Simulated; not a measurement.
# Sr2Pd, PBE: a self-consistent calculation at fixed positions

Program: an electronic-structure code (development build), plane waves with its own PAW datasets. The cell is a known structure type with other elements put in, at an estimated volume. It was generated, and needn't be a real material.

## Input

Lengths are in Å, energies in eV and positions fractional. Keys for the starting density, mixing and convergence are left out.

```yaml
crystal:
  lattice:
    - [0.0, 3.509652, 3.509652]
    - [3.509652, 0.0, 3.509652]
    - [3.509652, 3.509652, 0.0]
  atoms:
    - { symbol: Sr, position: [0.25, 0.25, 0.25] }
    - { symbol: Sr, position: [0.75, 0.75, 0.75] }
    - { symbol: Pd, position: [0.0, 0.0, 0.0] }
kpoints:
  mp_grid: { grid: [5, 5, 5], shift: [0.0, 0.0, 0.0] }
magnetization:
  spin_polarized: false
scf:
  occupations: { method: gaussian, width: 0.0217 }
  lower_state_search: "off"
hamiltonian:
  pseudopotentials: { kind: paw }
  xc: pbe
basis:
  ecutwfc: 420
```

## Result

- Free energy: -14062.1805 eV per cell, -4687.3935 eV per atom (its zero depends on the PAW datasets)
- Energy extrapolated to zero smearing: -14062.1804 eV per cell
- Valence electrons: 38
- k-points at the start of the run: 10
- Spin: not polarised

Electrons near each atom are the smooth valence density's integral over a sphere (radii in Å: Sr 1.40, Pd 1.40). The spheres may overlap, only waves up to 11 Å⁻¹ are summed, and the values aren't ionic charges.

| Atom | Electrons |
|---|---|
| Sr 1 | 8.15 |
| Sr 2 | 8.15 |
| Pd 3 | 17.38 |

Long-wave Fourier components of the smooth valence density, as its integral over the cell times exp(-iG·r), in electrons:

| h k l | d, Å | Re | Im |
|---|---|---|---|
| 0 0 1 | 4.053 | 14.1 | 0.00 |
| 0 1 0 | 4.053 | 14.1 | 0.00 |
| 1 0 0 | 4.053 | 14.1 | 0.00 |
| 1 1 1 | 4.053 | 14.1 | 0.00 |
| 0 1 1 | 3.510 | 2.22 | 0.00 |
| 1 0 1 | 3.510 | 2.22 | 0.00 |
| 1 1 0 | 3.510 | 2.22 | 0.00 |
| 0 1 -1 | 2.482 | 16.9 | 0.00 |
| 1 0 -1 | 2.482 | 16.9 | 0.00 |
| 1 1 2 | 2.482 | 16.9 | 0.00 |
| 1 2 1 | 2.482 | 16.9 | 0.00 |
| 1 -1 0 | 2.482 | 16.9 | 0.00 |
| 2 1 1 | 2.482 | 16.9 | 0.00 |
| 0 1 2 | 2.116 | 7.94 | 0.00 |

This state isn't known to be the ground state.
